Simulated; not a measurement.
# O2Te, a composed functional: a self-consistent calculation at fixed positions

Program: an electronic-structure code (development build), plane waves with its own PAW datasets. The cell is a known structure type with other elements put in, at an estimated volume. It was generated, and needn't be a real material.

## Input

Lengths are in Å, energies in eV and positions fractional. Keys for the starting density, mixing and convergence are left out.

```yaml
crystal:
  lattice:
    - [0.0, 2.68443, 2.68443]
    - [2.68443, 0.0, 2.68443]
    - [2.68443, 2.68443, 0.0]
  atoms:
    - { symbol: O, position: [0.25, 0.25, 0.25] }
    - { symbol: O, position: [0.75, 0.75, 0.75] }
    - { symbol: Te, position: [0.0, 0.0, 0.0] }
kpoints:
  mp_grid: { grid: [4, 4, 4], shift: [0, 0, 0] }
magnetization:
  spin_polarized: false
scf:
  occupations: { method: fermi_dirac }
hamiltonian:
  pseudopotentials: { kind: paw }
  xc:
    exchange: pbe
    correlation: pbe
    exx: [{ coeff: 0.228, omega: 0.521 }, { coeff: 0.124 }]
basis:
  ecutwfc: 420
```

## Result

The hybrid ran on the mesh above. Its free energy and density were then corrected to a 6×6×6 mesh, by adding the change that a PBE run showed between the two meshes.

- Free energy: -8114.3094 eV per cell, -2704.7698 eV per atom (its zero depends on the PAW datasets)
- Valence electrons: 28
- k-points at the start of the run: 8
- Spin: not polarised

Electrons near each atom are the smooth valence density's integral over a sphere (radii in Å: O 0.95, Te 1.40). The spheres may overlap, only waves up to 11 Å⁻¹ are summed, and the values aren't ionic charges.

| Atom | Electrons |
|---|---|
| O 1 | 5.66 |
| O 2 | 5.66 |
| Te 3 | 13.69 |

Long-wave Fourier components of the smooth valence density, as its integral over the cell times exp(-iG·r), in electrons:

| h k l | d, Å | Re | Im |
|---|---|---|---|
| 1 1 1 | 3.100 | 9.45 | 0.00 |
| 0 0 1 | 3.100 | 9.45 | 0.00 |
| 0 1 0 | 3.100 | 9.45 | 0.00 |
| 1 0 0 | 3.100 | 9.45 | 0.00 |
| 1 1 2 | 1.898 | 11.2 | 0.00 |
| 1 2 1 | 1.898 | 11.2 | 0.00 |
| 1 -1 0 | 1.898 | 11.2 | 0.00 |
| 2 1 1 | 1.898 | 11.2 | 0.00 |
| 0 1 -1 | 1.898 | 11.2 | 0.00 |
| 1 0 -1 | 1.898 | 11.2 | 0.00 |
| 1 2 2 | 1.619 | 4.44 | 0.00 |
| 2 1 2 | 1.619 | 4.44 | 0.00 |
| 2 2 1 | 1.619 | 4.44 | 0.00 |
| 0 1 2 | 1.619 | 4.44 | 0.00 |

This state isn't known to be the ground state.
